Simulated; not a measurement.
# TmCd2Co3, PBE: a self-consistent calculation at fixed positions

Program: an electronic-structure code (development build), plane waves with its own PAW datasets. The cell is a known structure type with other elements put in, at an estimated volume. It was generated, and needn't be a real material.

## Input

Lengths are in Å, energies in eV and positions fractional. Keys for the starting density, mixing and convergence are left out.

```yaml
crystal:
  lattice:
    - [2.83142529, 4.90416995, 0.0]
    - [-2.83142529, 4.90416995, 0.0]
    - [0.0, 0.0, 3.42539548]
  atoms:
    - { symbol: Tm, position: [0.0, 0.0, 0.0] }
    - { symbol: Cd, position: [0.3333, 0.3334, 0.0] }
    - { symbol: Cd, position: [0.6666, 0.6667, 0.0] }
    - { symbol: Co, position: [0.5, 0.5, 0.5] }
    - { symbol: Co, position: [0.5, 0.0, 0.5] }
    - { symbol: Co, position: [0.0, 0.5, 0.5] }
kpoints:
  mp_grid: { grid: [4, 4, 5], shift: [0.0, 0.0, 0.5] }
magnetization:
  spin_polarized: false
scf:
  occupations: { method: cold, width: 0.0111 }
  lower_state_search: "off"
hamiltonian:
  pseudopotentials: { kind: paw }
  xc: pbe
basis:
  ecutwfc: 420
```

## Result

- Free energy: -44793.9268 eV per cell, -7465.6545 eV per atom (its zero depends on the PAW datasets)
- Energy extrapolated to zero smearing: -44793.9268 eV per cell
- Valence electrons: 114
- k-points at the start of the run: 21
- Spin: not polarised

Electrons near each atom are the smooth valence density's integral over a sphere (radii in Å: Tm 1.40, Cd 1.40, Co 1.39). The spheres may overlap, only waves up to 11 Å⁻¹ are summed, and the values aren't ionic charges.

| Atom | Electrons |
|---|---|
| Tm 1 | 20.78 |
| Cd 2 | 19.45 |
| Cd 3 | 19.45 |
| Co 4 | 16.93 |
| Co 5 | 16.93 |
| Co 6 | 16.93 |

Long-wave Fourier components of the smooth valence density, as its integral over the cell times exp(-iG·r), in electrons:

| h k l | d, Å | Re | Im |
|---|---|---|---|
| 0 1 0 | 4.904 | -12.6 | 0.01 |
| 1 0 0 | 4.904 | -12.6 | -0.01 |
| 1 1 0 | 4.904 | -12.6 | 0.00 |
| 0 0 1 | 3.425 | 5.72 | 0.00 |
| 1 -1 0 | 2.831 | 28.7 | 0.02 |
| 1 2 0 | 2.831 | 28.7 | -0.01 |
| 2 1 0 | 2.831 | 28.7 | 0.01 |
| 0 1 1 | 2.808 | 14.5 | 0.00 |
| 0 1 -1 | 2.808 | 14.5 | 0.00 |
| 1 0 1 | 2.808 | 14.5 | 0.00 |
| 1 0 -1 | 2.808 | 14.5 | 0.00 |
| 1 1 1 | 2.808 | 14.6 | 0.00 |
| 1 1 -1 | 2.808 | 14.6 | 0.00 |
| 0 2 0 | 2.452 | 35.9 | 0.01 |

This state isn't known to be the ground state.
